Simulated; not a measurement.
# LaCAl2Ru2, r2SCAN: a self-consistent calculation at fixed positions

Program: an electronic-structure code (development build), plane waves with its own PAW datasets. The cell is a known structure type with other elements put in, then strained and with its atoms displaced. It was generated, and needn't be a real material.

## Input

Lengths are in Å, energies in eV and positions fractional. Keys for the starting density, mixing and convergence are left out.

```yaml
crystal:
  lattice:
    - [4.354673, -0.048544, -0.115851]
    - [-0.048544, 4.064767, 0.126263]
    - [-0.155769, 0.169769, 5.960091]
  atoms:
    - { symbol: La, position: [0.988057, 0.059605, 0.463366] }
    - { symbol: C, position: [0.994885, 0.97419, 0.00673] }
    - { symbol: Al, position: [0.516465, 0.476265, 0.238858] }
    - { symbol: Al, position: [0.54054, 0.510507, 0.734919] }
    - { symbol: Ru, position: [0.983475, 0.551857, 0.995972] }
    - { symbol: Ru, position: [0.496958, 0.995237, 0.984731] }
kpoints:
  mp_grid: { grid: [4, 5, 3], shift: [0.5, 0.5, 0.5] }
magnetization:
  spin_polarized: false
scf:
  occupations: { method: fermi_dirac }
  lower_state_search: "off"
hamiltonian:
  pseudopotentials: { kind: paw }
  xc: r2scan
basis:
  ecutwfc: 500
```

## Result

- Free energy: -19379.9663 eV per cell, -3229.9944 eV per atom (its zero depends on the PAW datasets)
- Energy extrapolated to zero smearing: -19379.9197 eV per cell
- Valence electrons: 53
- k-points at the start of the run: 30
- Spin: not polarised

Electrons near each atom are the smooth valence density's integral over a sphere (radii in Å: La 1.40, C 1.06, Al 1.40, Ru 1.40). The spheres may overlap, only waves up to 11 Å⁻¹ are summed, and the values aren't ionic charges.

| Atom | Electrons |
|---|---|
| La 1 | 8.21 |
| C 2 | 4.07 |
| Al 3 | 2.36 |
| Al 4 | 2.30 |
| Ru 5 | 15.78 |
| Ru 6 | 15.37 |

Long-wave Fourier components of the smooth valence density, as its integral over the cell times exp(-iG·r), in electrons:

| h k l | d, Å | Re | Im |
|---|---|---|---|
| 0 0 1 | 5.946 | 23.3 | -0.35 |
| 1 0 0 | 4.349 | 6.63 | 2.19 |
| 0 1 0 | 4.059 | 6.68 | 2.38 |
| 1 0 -1 | 3.600 | -2.33 | 2.72 |
| 0 1 1 | 3.448 | -2.05 | 5.66 |
| 1 0 1 | 3.427 | -2.19 | -1.35 |
| 0 1 -1 | 3.264 | -0.50 | 6.05 |
| 1 -1 0 | 2.999 | -11.7 | -2.91 |
| 0 0 2 | 2.973 | 23.5 | 3.69 |
| 1 1 0 | 2.937 | -12.1 | 0.86 |
| 1 -1 -1 | 2.767 | -18.3 | -3.54 |
| 1 1 1 | 2.641 | -17.8 | 0.97 |
| 1 1 -1 | 2.626 | -17.4 | 4.53 |
| 1 -1 1 | 2.596 | -16.1 | -6.58 |

This state isn't known to be the ground state.
